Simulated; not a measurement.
# O6NiMoLu2, r2SCAN: a self-consistent calculation at fixed positions

Program: an electronic-structure code (development build), plane waves with its own PAW datasets. The cell is a known structure type with other elements put in, at an estimated volume. It was generated, and needn't be a real material.

## Input

Lengths are in Å, energies in eV and positions fractional. Keys for the starting density, mixing and convergence are left out.

```yaml
crystal:
  lattice:
    - [0.0, 5.310113, 0.0]
    - [5.310113, 0.0, 0.0]
    - [2.655057, 2.655057, -3.777544]
  atoms:
    - { symbol: O, position: [0.2426, 0.2426, 0.5148] }
    - { symbol: O, position: [0.7574, 0.7574, 0.4852] }
    - { symbol: Ni, position: [0.5, 0.5, 0.0] }
    - { symbol: Mo, position: [0.0, 0.0, 0.0] }
    - { symbol: Lu, position: [0.75, 0.25, 0.5] }
    - { symbol: Lu, position: [0.25, 0.75, 0.5] }
    - { symbol: O, position: [0.2187, 0.2689, 0.0] }
    - { symbol: O, position: [0.2689, 0.7813, 0.0] }
    - { symbol: O, position: [0.7813, 0.7311, 0.0] }
    - { symbol: O, position: [0.7311, 0.2187, 0.0] }
kpoints:
  mp_grid: { grid: [4, 4, 5], shift: [0.0, 0.0, 0.0] }
magnetization:
  spin_polarized: false
scf:
  occupations: { method: tetrahedron }
  lower_state_search: "off"
hamiltonian:
  pseudopotentials: { kind: paw }
  xc: r2scan
basis:
  ecutwfc: 500
```

## Result

- Free energy: -43716.0157 eV per cell, -4371.6016 eV per atom (its zero depends on the PAW datasets)
- Valence electrons: 118
- k-points at the start of the run: 42
- Spin: not polarised

Electrons near each atom are the smooth valence density's integral over a sphere (radii in Å: O 0.95, Ni 1.38, Mo 1.40, Lu 1.40). The spheres may overlap, only waves up to 11 Å⁻¹ are summed, and the values aren't ionic charges.

| Atom | Electrons |
|---|---|
| O 1 | 5.86 |
| O 2 | 5.86 |
| Ni 3 | 18.75 |
| Mo 4 | 15.04 |
| Lu 5 | 22.65 |
| Lu 6 | 22.65 |
| O 7 | 5.86 |
| O 8 | 5.86 |
| O 9 | 5.86 |
| O 10 | 5.86 |

Long-wave Fourier components of the smooth valence density, as its integral over the cell times exp(-iG·r), in electrons:

| h k l | d, Å | Re | Im |
|---|---|---|---|
| 0 1 0 | 4.344 | -4.09 | 0.00 |
| 0 1 1 | 4.344 | -4.09 | 0.00 |
| 1 0 0 | 4.344 | -4.09 | 0.00 |
| 1 0 1 | 4.344 | -4.09 | 0.00 |
| 0 0 1 | 3.777 | -3.98 | 0.00 |
| 1 1 1 | 3.755 | -4.49 | 0.00 |
| 1 -1 0 | 3.755 | -4.51 | 0.00 |
| 1 1 0 | 2.663 | 42.7 | 0.00 |
| 1 1 2 | 2.663 | 42.7 | 0.00 |
| 1 -1 1 | 2.663 | 42.7 | 0.00 |
| 1 -1 -1 | 2.663 | 42.7 | 0.00 |
| 0 2 1 | 2.655 | 43.9 | 0.00 |
| 2 0 1 | 2.655 | 43.9 | 0.00 |
| 0 1 2 | 2.275 | -6.65 | 0.00 |

This state isn't known to be the ground state.
